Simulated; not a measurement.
# Pa4O8, PBE: a self-consistent calculation at fixed positions

Program: an electronic-structure code (development build), plane waves with its own PAW datasets. The cell is strained, with displaced atoms. It was generated, and needn't be a real material.

## Input

Lengths are in Å, energies in eV and positions fractional. Keys for the starting density, mixing and convergence are left out.

```yaml
crystal:
  lattice:
    - [-2.756991, 2.72704, 5.491021]
    - [2.773626, -2.784999, 5.528318]
    - [2.68634, 2.677051, -0.010331]
  atoms:
    - { symbol: Pa, position: [0.01373, 0.987205, 0.025583] }
    - { symbol: Pa, position: [0.044222, 0.497355, 0.595097] }
    - { symbol: Pa, position: [0.493229, 0.96335, 0.528896] }
    - { symbol: Pa, position: [0.524125, 0.512232, 0.049956] }
    - { symbol: O, position: [0.110473, 0.130941, 0.502612] }
    - { symbol: O, position: [0.106064, 0.624406, 0.043849] }
    - { symbol: O, position: [0.612461, 0.137194, 0.032708] }
    - { symbol: O, position: [0.653644, 0.63295, 0.458894] }
    - { symbol: O, position: [0.361737, 0.366405, 0.56214] }
    - { symbol: O, position: [0.359594, 0.904748, 0.97729] }
    - { symbol: O, position: [0.86395, 0.388208, 0.975803] }
    - { symbol: O, position: [0.873499, 0.83748, 0.532079] }
kpoints:
  mp_grid: { grid: [3, 3, 5], shift: [0.0, 0.5, 0.0] }
magnetization:
  spin_polarized: false
scf:
  occupations: { method: fermi_dirac }
  lower_state_search: "off"
hamiltonian:
  pseudopotentials: { kind: paw }
  xc: pbe
basis:
  ecutwfc: 420
```

## Result

- Free energy: -59150.4186 eV per cell, -4929.2016 eV per atom (its zero depends on the PAW datasets)
- Energy extrapolated to zero smearing: -59150.2279 eV per cell
- Valence electrons: 100
- k-points at the start of the run: 23
- Spin: not polarised

Electrons near each atom are the smooth valence density's integral over a sphere (radii in Å: Pa 1.40, O 0.95). The spheres may overlap, only waves up to 11 Å⁻¹ are summed, and the values aren't ionic charges.

| Atom | Electrons |
|---|---|
| Pa 1 | 9.80 |
| Pa 2 | 10.25 |
| Pa 3 | 9.99 |
| Pa 4 | 9.91 |
| O 5 | 5.75 |
| O 6 | 5.86 |
| O 7 | 5.65 |
| O 8 | 5.85 |
| O 9 | 5.78 |
| O 10 | 5.89 |
| O 11 | 5.78 |
| O 12 | 5.74 |

Long-wave Fourier components of the smooth valence density, as the integral over the cell of the density times exp(-iG·r), in electrons:

| h k l | d, Å | Re | Im |
|---|---|---|---|
| 0 1 0 | 6.400 | -1.02 | 3.66 |
| 1 0 0 | 6.342 | 1.39 | -1.71 |
| 1 1 0 | 5.509 | -3.89 | -2.28 |
| 1 -1 0 | 3.904 | 0.35 | -2.91 |
| 0 0 1 | 3.792 | 1.00 | 2.67 |
| 1 2 0 | 3.336 | 1.05 | -5.37 |
| 2 1 0 | 3.311 | 1.91 | 4.45 |
| 1 0 -1 | 3.263 | -2.71 | -1.45 |
| 0 1 -1 | 3.263 | -1.91 | -0.86 |
| 0 1 1 | 3.262 | 1.65 | -2.64 |
| 1 0 1 | 3.246 | 2.53 | 4.15 |
| 0 2 0 | 3.200 | 18.8 | 1.73 |
| 2 0 0 | 3.171 | 18.4 | -4.40 |
| 1 1 -1 | 3.132 | 21.2 | 5.48 |

This state isn't known to be the ground state.
